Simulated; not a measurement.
# As8Zr4, PBEsol with spin-orbit coupling: a self-consistent calculation at fixed positions

Program: an electronic-structure code (development build), plane waves with its own PAW datasets. The cell is a known structure type with other elements put in, then strained and with its atoms displaced. It was generated, and needn't be a real material.

## Input

Lengths are in Å, energies in eV and positions fractional. Keys for the starting density, mixing and convergence are left out.

```yaml
crystal:
  lattice:
    - [10.226196, -0.271747, 0.208911]
    - [-0.148445, 5.28599, -0.046714]
    - [0.109119, -0.044667, 5.111434]
  atoms:
    - { symbol: As, position: [0.982409, 0.254026, 0.941894] }
    - { symbol: As, position: [0.006062, 0.758515, 0.405937] }
    - { symbol: As, position: [0.514303, 0.759797, 0.442578] }
    - { symbol: As, position: [0.502555, 0.208453, 0.932514] }
    - { symbol: As, position: [0.128895, 0.436679, 0.579486] }
    - { symbol: As, position: [0.882645, 0.564494, 0.059084] }
    - { symbol: As, position: [0.38083, 0.97997, 0.106733] }
    - { symbol: As, position: [0.636227, 0.05302, 0.572571] }
    - { symbol: Zr, position: [0.151302, 0.08081, 0.274763] }
    - { symbol: Zr, position: [0.841969, 0.894794, 0.764241] }
    - { symbol: Zr, position: [0.344062, 0.596456, 0.760106] }
    - { symbol: Zr, position: [0.652575, 0.378152, 0.233361] }
kpoints:
  mp_grid: { grid: [2, 4, 4], shift: [0.0, 0.0, 0.5] }
magnetization:
  noncollinear: true
  spin_orbit: true
scf:
  occupations: { method: fermi_dirac, width: 0.0771 }
hamiltonian:
  pseudopotentials: { kind: paw_fr }
  xc: pbesol
basis:
  ecutwfc: 420
```

## Result

- Free energy: -55015.4533 eV per cell, -4584.6211 eV per atom (its zero depends on the PAW datasets)
- Energy extrapolated to zero smearing: -55015.3631 eV per cell
- Valence electrons: 168
- k-points at the start of the run: 16
- Spin: spinor wavefunctions, with every site's spin moment under 0.01 μB

Electrons near each atom are the smooth valence density's integral over a sphere (radii in Å: As 1.40, Zr 1.40). The spheres may overlap, only waves up to 11 Å⁻¹ are summed, and the values aren't ionic charges.

| Atom | Electrons |
|---|---|
| As 1 | 14.69 |
| As 2 | 14.61 |
| As 3 | 14.69 |
| As 4 | 15.19 |
| As 5 | 14.46 |
| As 6 | 14.84 |
| As 7 | 15.03 |
| As 8 | 14.82 |
| Zr 9 | 10.40 |
| Zr 10 | 10.33 |
| Zr 11 | 10.11 |
| Zr 12 | 10.30 |

Long-wave Fourier components of the smooth valence density, as its integral over the cell times exp(-iG·r), in electrons:

| h k l | d, Å | Re | Im |
|---|---|---|---|
| 1 0 0 | 10.208 | 0.55 | 3.02 |
| 0 1 0 | 5.280 | 6.89 | -2.11 |
| 0 0 1 | 5.108 | 1.11 | -2.60 |
| 2 0 0 | 5.104 | 37.4 | -1.28 |
| 1 -1 0 | 4.797 | -20.5 | -1.21 |
| 1 0 1 | 4.645 | -0.97 | 3.00 |
| 1 1 0 | 4.589 | -21.6 | 4.19 |
| 1 0 -1 | 4.495 | 3.99 | 3.97 |
| 2 -1 0 | 3.773 | 27.9 | -2.22 |
| 0 1 -1 | 3.700 | -9.40 | -23.1 |
| 2 0 1 | 3.687 | -3.40 | 41.0 |
| 0 1 1 | 3.642 | 6.48 | -31.5 |
| 2 1 0 | 3.574 | -22.1 | 0.33 |
| 1 -1 1 | 3.557 | -40.6 | -28.6 |

This state isn't known to be the ground state.
